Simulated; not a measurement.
# O2P, PBEsol: a self-consistent calculation at fixed positions

Program: an electronic-structure code (development build), plane waves with its own PAW datasets. The cell is a slab in vacuum. It was generated, and needn't be a real material.

## Input

Lengths are in Å, energies in eV and positions fractional. Keys for the starting density, mixing and convergence are left out.

```yaml
crystal:
  lattice:
    - [3.609667, 0.0, 0.0]
    - [-1.84918, 3.080388, 0.0]
    - [0.0, 0.0, 18.19527336]
  atoms:
    - { symbol: O, position: [0.488816, 0.484951, 0.53284571] }
    - { symbol: O, position: [0.144985, 0.84535, 0.46715429] }
    - { symbol: P, position: [0.8052, 0.147046, 0.49972549] }
kpoints:
  mp_grid: { grid: [6, 6, 1], shift: [0.0, 0.5, 0.0] }
magnetization:
  spin_polarized: false
scf:
  occupations: { method: methfessel_paxton, width: 0.1421 }
  lower_state_search: "off"
hamiltonian:
  pseudopotentials: { kind: paw }
  xc: pbesol
efield:
  axis: 3
  dipole_correction: true
  amplitude: 0.051
basis:
  ecutwfc: 420
```

## Result

- Free energy: -1856.4531 eV per cell, -618.8177 eV per atom (its zero depends on the PAW datasets)
- Energy extrapolated to zero smearing: -1856.4525 eV per cell
- Valence electrons: 17
- k-points at the start of the run: 18
- Spin: not polarised

Electrons near each atom are the smooth valence density's integral over a sphere (radii in Å: O 0.95, P 1.39). The spheres may overlap, only waves up to 11 Å⁻¹ are summed, and the values aren't ionic charges.

| Atom | Electrons |
|---|---|
| O 1 | 5.41 |
| O 2 | 5.42 |
| P 3 | 4.08 |

Long-wave Fourier components of the smooth valence density, as its integral over the cell times exp(-iG·r), in electrons:

| h k l | d, Å | Re | Im |
|---|---|---|---|
| 0 0 1 | 18.195 | -16.5 | -0.01 |
| 0 0 2 | 9.098 | 14.9 | 0.02 |
| 0 0 3 | 6.065 | -12.7 | -0.02 |
| 0 0 4 | 4.549 | 9.94 | 0.02 |
| 0 0 5 | 3.639 | -7.09 | -0.02 |
| 1 -1 0 | 3.134 | 2.25 | -3.06 |
| 1 0 0 | 3.095 | -1.18 | -2.39 |
| 1 -1 1 | 3.088 | -3.03 | 4.18 |
| 1 -1 -1 | 3.088 | -1.31 | 1.75 |
| 0 1 0 | 3.080 | -1.01 | 2.03 |
| 1 0 1 | 3.051 | 0.48 | 0.83 |
| 1 0 -1 | 3.051 | 1.80 | 3.79 |
| 0 1 1 | 3.037 | 1.81 | -3.39 |
| 0 1 -1 | 3.037 | 0.14 | -0.54 |

This state isn't known to be the ground state.
